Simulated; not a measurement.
# DyFe2Si2, PBE: a self-consistent calculation at fixed positions

Program: an electronic-structure code (development build), plane waves with its own PAW datasets. The cell is a known structure type with other elements put in, then strained and with its atoms displaced. It was generated, and needn't be a real material.

## Input

Lengths are in Å, energies in eV and positions fractional. Keys for the starting density, mixing and convergence are left out.

```yaml
crystal:
  lattice:
    - [0.005169, 3.816701, 0.00445]
    - [3.823638, 0.005169, -0.001044]
    - [1.915797, 1.904996, -5.116235]
  atoms:
    - { symbol: Dy, position: [0.023399, 0.977709, 0.007901] }
    - { symbol: Fe, position: [0.727575, 0.256752, 0.570814] }
    - { symbol: Fe, position: [0.291802, 0.819028, 0.450251] }
    - { symbol: Si, position: [0.350279, 0.38699, 0.240331] }
    - { symbol: Si, position: [0.574437, 0.571985, 0.752991] }
kpoints:
  mp_grid: { grid: [5, 5, 4], shift: [0.0, 0.0, 0.0] }
magnetization:
  spin_polarized: false
scf:
  occupations: { method: fermi_dirac }
  lower_state_search: "off"
hamiltonian:
  pseudopotentials: { kind: paw }
  xc: pbe
basis:
  ecutwfc: 420
```

## Result

- Free energy: -20834.5032 eV per cell, -4166.9006 eV per atom (its zero depends on the PAW datasets)
- Energy extrapolated to zero smearing: -20834.0857 eV per cell
- Valence electrons: 60
- k-points at the start of the run: 51
- Spin: not polarised

Electrons near each atom are the smooth valence density's integral over a sphere (radii in Å: Dy 1.40, Fe 1.40, Si 1.40). The spheres may overlap, only waves up to 11 Å⁻¹ are summed, and the values aren't ionic charges.

| Atom | Electrons |
|---|---|
| Dy 1 | 18.04 |
| Fe 2 | 16.28 |
| Fe 3 | 16.13 |
| Si 4 | 3.95 |
| Si 5 | 4.70 |

Long-wave Fourier components of the smooth valence density, as its integral over the cell times exp(-iG·r), in electrons:

| h k l | d, Å | Re | Im |
|---|---|---|---|
| 0 0 1 | 5.118 | -9.42 | 0.93 |
| 0 1 1 | 3.583 | 16.7 | -0.41 |
| 0 1 0 | 3.581 | 16.1 | 0.43 |
| 1 0 0 | 3.579 | 6.46 | -2.41 |
| 1 0 1 | 3.573 | 7.29 | -2.85 |
| 1 1 1 | 2.705 | -7.04 | 7.74 |
| 1 -1 0 | 2.698 | -8.44 | -7.00 |
| 0 0 2 | 2.559 | 24.6 | -3.17 |
| 1 0 -1 | 2.547 | 23.2 | -0.87 |
| 0 1 2 | 2.546 | 1.78 | 4.74 |
| 0 1 -1 | 2.545 | 0.46 | 4.19 |
| 1 0 2 | 2.541 | 22.3 | -4.55 |
| 1 1 0 | 2.393 | 28.0 | -5.34 |
| 1 1 2 | 2.390 | 26.8 | -8.92 |

This state isn't known to be the ground state.
